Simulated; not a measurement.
# Te8Os4, PBE: a self-consistent calculation at fixed positions

Program: an electronic-structure code (development build), plane waves with its own PAW datasets. The cell is strained, with displaced atoms. It was generated, and needn't be a real material.

## Input

Lengths are in Å, energies in eV and positions fractional. Keys for the starting density, mixing and convergence are left out.

```yaml
crystal:
  lattice:
    - [6.30075, 0.037579, -0.118881]
    - [0.037579, 6.172009, -0.039592]
    - [-0.118881, -0.039592, 6.493197]
  atoms:
    - { symbol: Te, position: [0.381238, 0.392346, 0.364125] }
    - { symbol: Te, position: [0.113811, 0.666313, 0.886429] }
    - { symbol: Te, position: [0.875457, 0.10551, 0.614327] }
    - { symbol: Te, position: [0.600751, 0.845931, 0.122483] }
    - { symbol: Te, position: [0.62557, 0.615164, 0.604156] }
    - { symbol: Te, position: [0.90659, 0.360522, 0.124659] }
    - { symbol: Te, position: [0.138224, 0.898827, 0.383098] }
    - { symbol: Te, position: [0.383072, 0.144096, 0.861274] }
    - { symbol: Os, position: [0.006357, 0.981613, 0.00153] }
    - { symbol: Os, position: [0.497414, 0.007608, 0.472191] }
    - { symbol: Os, position: [0.481588, 0.519993, 0.998797] }
    - { symbol: Os, position: [0.009247, 0.494082, 0.501897] }
kpoints:
  mp_grid: { grid: [3, 3, 3], shift: [0.0, 0.0, 0.0] }
magnetization:
  spin_polarized: false
scf:
  occupations: { method: fermi_dirac }
  lower_state_search: "off"
hamiltonian:
  pseudopotentials: { kind: paw }
  xc: pbe
basis:
  ecutwfc: 420
```

## Result

- Free energy: -101373.1963 eV per cell, -8447.7664 eV per atom (its zero depends on the PAW datasets)
- Energy extrapolated to zero smearing: -101373.1814 eV per cell
- Valence electrons: 192
- k-points at the start of the run: 14
- Spin: not polarised

Electrons near each atom are the smooth valence density's integral over a sphere (radii in Å: Te 1.40, Os 1.40). The spheres may overlap, only waves up to 11 Å⁻¹ are summed, and the values aren't ionic charges.

| Atom | Electrons |
|---|---|
| Te 1 | 14.43 |
| Te 2 | 14.68 |
| Te 3 | 14.35 |
| Te 4 | 14.50 |
| Te 5 | 14.33 |
| Te 6 | 14.29 |
| Te 7 | 14.46 |
| Te 8 | 14.25 |
| Os 9 | 15.39 |
| Os 10 | 15.24 |
| Os 11 | 15.31 |
| Os 12 | 14.99 |

Long-wave Fourier components of the smooth valence density, as its integral over the cell times exp(-iG·r), in electrons:

| h k l | d, Å | Re | Im |
|---|---|---|---|
| 0 0 1 | 6.489 | -1.39 | -4.26 |
| 1 0 0 | 6.297 | -0.51 | -6.09 |
| 0 1 0 | 6.171 | 1.44 | 4.20 |
| 1 0 -1 | 4.605 | 3.66 | -6.20 |
| 0 1 -1 | 4.500 | -1.00 | 4.01 |
| 0 1 1 | 4.445 | -1.31 | 6.56 |
| 1 0 1 | 4.438 | -0.56 | -0.54 |
| 1 1 0 | 4.434 | 3.84 | -2.10 |
| 1 -1 0 | 4.382 | 4.10 | 0.95 |
| 1 1 -1 | 3.722 | 18.8 | -0.38 |
| 1 -1 -1 | 3.661 | 4.37 | -0.70 |
| 1 -1 1 | 3.603 | 17.6 | 2.48 |
| 1 1 1 | 3.603 | 5.91 | 3.59 |
| 0 0 2 | 3.245 | 42.7 | 3.15 |

This state isn't known to be the ground state.
